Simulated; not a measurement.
# ScMn4Al8, PBEsol: a self-consistent calculation at fixed positions

Program: an electronic-structure code (development build), plane waves with its own PAW datasets. The cell is strained, with displaced atoms. It was generated, and needn't be a real material.

## Input

Lengths are in Å, energies in eV and positions fractional. Keys for the starting density, mixing and convergence are left out.

```yaml
crystal:
  lattice:
    - [-0.029114, 0.028213, 5.145266]
    - [4.327558, -4.42111, 2.522963]
    - [4.330837, 4.395274, -2.573414]
  atoms:
    - { symbol: Sc, position: [0.960861, 0.02627, 0.021553] }
    - { symbol: Mn, position: [0.474103, 0.029928, 0.49193] }
    - { symbol: Mn, position: [0.477569, 0.501676, 0.994452] }
    - { symbol: Mn, position: [0.050673, 0.023311, 0.524112] }
    - { symbol: Mn, position: [0.949241, 0.547503, 0.995003] }
    - { symbol: Al, position: [0.478591, 0.806961, 0.780982] }
    - { symbol: Al, position: [0.305897, 0.215503, 0.793454] }
    - { symbol: Al, position: [0.487438, 0.244239, 0.222395] }
    - { symbol: Al, position: [0.70926, 0.786084, 0.242556] }
    - { symbol: Al, position: [0.996001, 0.364155, 0.326536] }
    - { symbol: Al, position: [0.293243, 0.64409, 0.312881] }
    - { symbol: Al, position: [0.009731, 0.65219, 0.648328] }
    - { symbol: Al, position: [0.708579, 0.317627, 0.664457] }
kpoints:
  mp_grid: { grid: [4, 3, 3], shift: [0.5, 0.5, 0.5] }
magnetization:
  spin_polarized: false
scf:
  occupations: { method: fermi_dirac }
  lower_state_search: "off"
hamiltonian:
  pseudopotentials: { kind: paw }
  xc: pbesol
basis:
  ecutwfc: 420
```

## Result

- Free energy: -21784.8595 eV per cell, -1675.7584 eV per atom (its zero depends on the PAW datasets)
- Energy extrapolated to zero smearing: -21784.6627 eV per cell
- Valence electrons: 95
- k-points at the start of the run: 18
- Spin: not polarised

Electrons near each atom are the smooth valence density's integral over a sphere (radii in Å: Sc 1.40, Mn 1.40, Al 1.40). The spheres may overlap, only waves up to 11 Å⁻¹ are summed, and the values aren't ionic charges.

| Atom | Electrons |
|---|---|
| Sc 1 | 9.47 |
| Mn 2 | 14.86 |
| Mn 3 | 14.83 |
| Mn 4 | 14.95 |
| Mn 5 | 14.87 |
| Al 6 | 2.44 |
| Al 7 | 2.60 |
| Al 8 | 2.43 |
| Al 9 | 2.39 |
| Al 10 | 2.34 |
| Al 11 | 2.32 |
| Al 12 | 2.17 |
| Al 13 | 2.27 |

Long-wave Fourier components of the smooth valence density, as its integral over the cell times exp(-iG·r), in electrons:

| h k l | d, Å | Re | Im |
|---|---|---|---|
| 0 1 0 | 6.205 | 6.51 | -2.21 |
| 0 0 1 | 6.169 | 6.83 | 0.62 |
| 1 0 0 | 4.468 | 5.46 | -2.13 |
| 1 0 -1 | 4.445 | 4.96 | 8.55 |
| 1 1 -1 | 4.426 | 6.36 | 5.66 |
| 0 1 -1 | 4.422 | -39.6 | 6.11 |
| 1 1 0 | 4.401 | 4.42 | -2.64 |
| 0 1 1 | 4.329 | -39.1 | 6.67 |
| 1 -1 0 | 3.155 | 7.51 | -7.68 |
| 1 0 1 | 3.129 | 6.28 | 9.41 |
| 1 -1 -1 | 3.129 | 6.74 | 2.46 |
| 1 1 -2 | 3.116 | 5.97 | 3.45 |
| 1 2 -1 | 3.109 | 6.55 | -1.69 |
| 1 0 -2 | 3.106 | 5.28 | 4.81 |

This state isn't known to be the ground state.
